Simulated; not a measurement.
# GaNi2Hf, a composed functional: a self-consistent calculation at fixed positions

Program: an electronic-structure code (development build), plane waves with its own PAW datasets. The cell matches entry 1523077 of the Crystallography Open Database, at 1.032 times its volume per atom.

## Input

Lengths are in Å, energies in eV and positions fractional. Keys for the starting density, mixing and convergence are left out.

```yaml
crystal:
  lattice:
    - [0.0, 3.054797, 3.054797]
    - [3.054797, 0.0, 3.054797]
    - [3.054797, 3.054797, 0.0]
  atoms:
    - { symbol: Ga, position: [0.0, 0.0, 0.0] }
    - { symbol: Ni, position: [0.25, 0.25, 0.25] }
    - { symbol: Ni, position: [0.75, 0.75, 0.75] }
    - { symbol: Hf, position: [0.5, 0.5, 0.5] }
kpoints:
  mp_grid: { grid: [5, 5, 5], shift: [0.0, 0.0, 0.0] }
magnetization:
  spin_polarized: false
scf:
  occupations: { method: fermi_dirac }
  lower_state_search: "off"
hamiltonian:
  pseudopotentials: { kind: paw }
  xc: { exchange: r2scan, correlation: pbesol }
basis:
  ecutwfc: 500
```

## Result

- Free energy: -31241.9081 eV per cell, -7810.4770 eV per atom (its zero depends on the PAW datasets)
- Energy extrapolated to zero smearing: -31241.8587 eV per cell
- Valence electrons: 75
- k-points at the start of the run: 10
- Spin: not polarised

Electrons near each atom are the smooth valence density's integral over a sphere (radii in Å: Ga 1.40, Ni 1.38, Hf 1.40). The spheres may overlap, only waves up to 11 Å⁻¹ are summed, and the values aren't ionic charges.

| Atom | Electrons |
|---|---|
| Ga 1 | 12.26 |
| Ni 2 | 17.82 |
| Ni 3 | 17.82 |
| Hf 4 | 24.14 |

Long-wave Fourier components of the smooth valence density, as its integral over the cell times exp(-iG·r), in electrons:

| h k l | d, Å | Re | Im |
|---|---|---|---|
| 0 0 1 | 3.527 | -9.24 | 0.00 |
| 0 1 0 | 3.527 | -9.24 | 0.00 |
| 1 0 0 | 3.527 | -9.24 | 0.00 |
| 1 1 1 | 3.527 | -9.24 | 0.00 |
| 0 1 1 | 3.055 | -0.81 | 0.00 |
| 1 0 1 | 3.055 | -0.81 | 0.00 |
| 1 1 0 | 3.055 | -0.81 | 0.00 |
| 0 1 -1 | 2.160 | 42.8 | 0.00 |
| 1 0 -1 | 2.160 | 42.8 | 0.00 |
| 1 1 2 | 2.160 | 42.8 | 0.00 |
| 1 -1 0 | 2.160 | 42.8 | 0.00 |
| 1 2 1 | 2.160 | 42.8 | 0.00 |
| 2 1 1 | 2.160 | 42.8 | 0.00 |
| 0 1 2 | 1.842 | -4.47 | 0.00 |

This state isn't known to be the ground state.
